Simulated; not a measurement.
# Bi2Ba2S7SeB2, PBE: a self-consistent calculation at fixed positions

Program: an electronic-structure code (development build), plane waves with its own PAW datasets. The cell is a crystal's, with a point defect. It was generated, and needn't be a real material.

## Input

Lengths are in Å, energies in eV and positions fractional. Keys for the starting density, mixing and convergence are left out.

```yaml
crystal:
  lattice:
    - [0.127873, 6.315725, 0.097154]
    - [7.544642, -3.004422, -0.12374]
    - [1.617895, -0.084052, -7.528881]
  atoms:
    - { symbol: Bi, position: [0.440426, 0.899451, 0.247104] }
    - { symbol: Bi, position: [0.543305, 0.096412, 0.735614] }
    - { symbol: Ba, position: [0.820807, 0.654944, 0.687827] }
    - { symbol: Ba, position: [0.182138, 0.369115, 0.305309] }
    - { symbol: S, position: [0.325899, 0.670724, 0.55942] }
    - { symbol: Se, position: [0.642417, 0.319938, 0.460541] }
    - { symbol: S, position: [0.978168, 0.926756, 0.331744] }
    - { symbol: S, position: [0.04198, 0.073528, 0.683589] }
    - { symbol: S, position: [0.613226, 0.731801, 0.065192] }
    - { symbol: S, position: [0.914141, 0.280627, 0.937596] }
    - { symbol: S, position: [0.404415, 0.287868, 0.937187] }
    - { symbol: S, position: [0.080588, 0.704622, 0.079233] }
    - { symbol: B, position: [0.884531, 0.801367, 0.148014] }
    - { symbol: B, position: [0.078964, 0.191657, 0.849304] }
kpoints:
  mp_grid: { grid: [3, 3, 3], shift: [0.0, 0.0, 0.0] }
magnetization:
  spin_polarized: false
scf:
  occupations: { method: cold, width: 0.1419 }
hamiltonian:
  pseudopotentials: { kind: paw }
  xc: pbe
total_charge: -2
basis:
  ecutwfc: 420
```

## Result

- Free energy: -48783.0831 eV per cell, -3484.5059 eV per atom (its zero depends on the PAW datasets)
- Energy extrapolated to zero smearing: -48783.0703 eV per cell
- Valence electrons: 116
- k-points at the start of the run: 14
- Spin: not polarised

Electrons near each atom are the smooth valence density's integral over a sphere (radii in Å: Bi 1.40, Ba 1.40, S 1.32, Se 1.40, B 1.15). The spheres may overlap, only waves up to 11 Å⁻¹ are summed, and the values aren't ionic charges.

| Atom | Electrons |
|---|---|
| Bi 1 | 12.78 |
| Bi 2 | 12.89 |
| Ba 3 | 7.38 |
| Ba 4 | 7.38 |
| S 5 | 5.28 |
| Se 6 | 15.22 |
| S 7 | 5.48 |
| S 8 | 5.63 |
| S 9 | 5.61 |
| S 10 | 5.65 |
| S 11 | 5.34 |
| S 12 | 5.54 |
| B 13 | 3.36 |
| B 14 | 3.45 |

Long-wave Fourier components of the smooth valence density, as its integral over the cell times exp(-iG·r), in electrons:

| h k l | d, Å | Re | Im |
|---|---|---|---|
| 0 0 1 | 7.510 | -8.65 | -2.17 |
| 0 1 0 | 7.417 | 9.49 | -7.81 |
| 0 1 1 | 5.977 | 18.5 | 10.4 |
| 1 0 0 | 5.905 | -14.3 | 5.92 |
| 1 -1 0 | 5.712 | -12.4 | -9.23 |
| 1 -1 -1 | 4.817 | -2.36 | 7.73 |
| 1 0 1 | 4.780 | -1.94 | -5.32 |
| 0 1 -1 | 4.777 | -9.60 | 6.33 |
| 1 0 -1 | 4.515 | 16.8 | -7.05 |
| 1 -1 1 | 4.317 | 12.7 | 11.3 |
| 1 1 0 | 3.982 | -1.77 | 3.30 |
| 1 -2 0 | 3.808 | -0.75 | -1.29 |
| 1 1 1 | 3.773 | -21.2 | -5.75 |
| 0 0 2 | 3.755 | -8.41 | 0.92 |

This state isn't known to be the ground state.
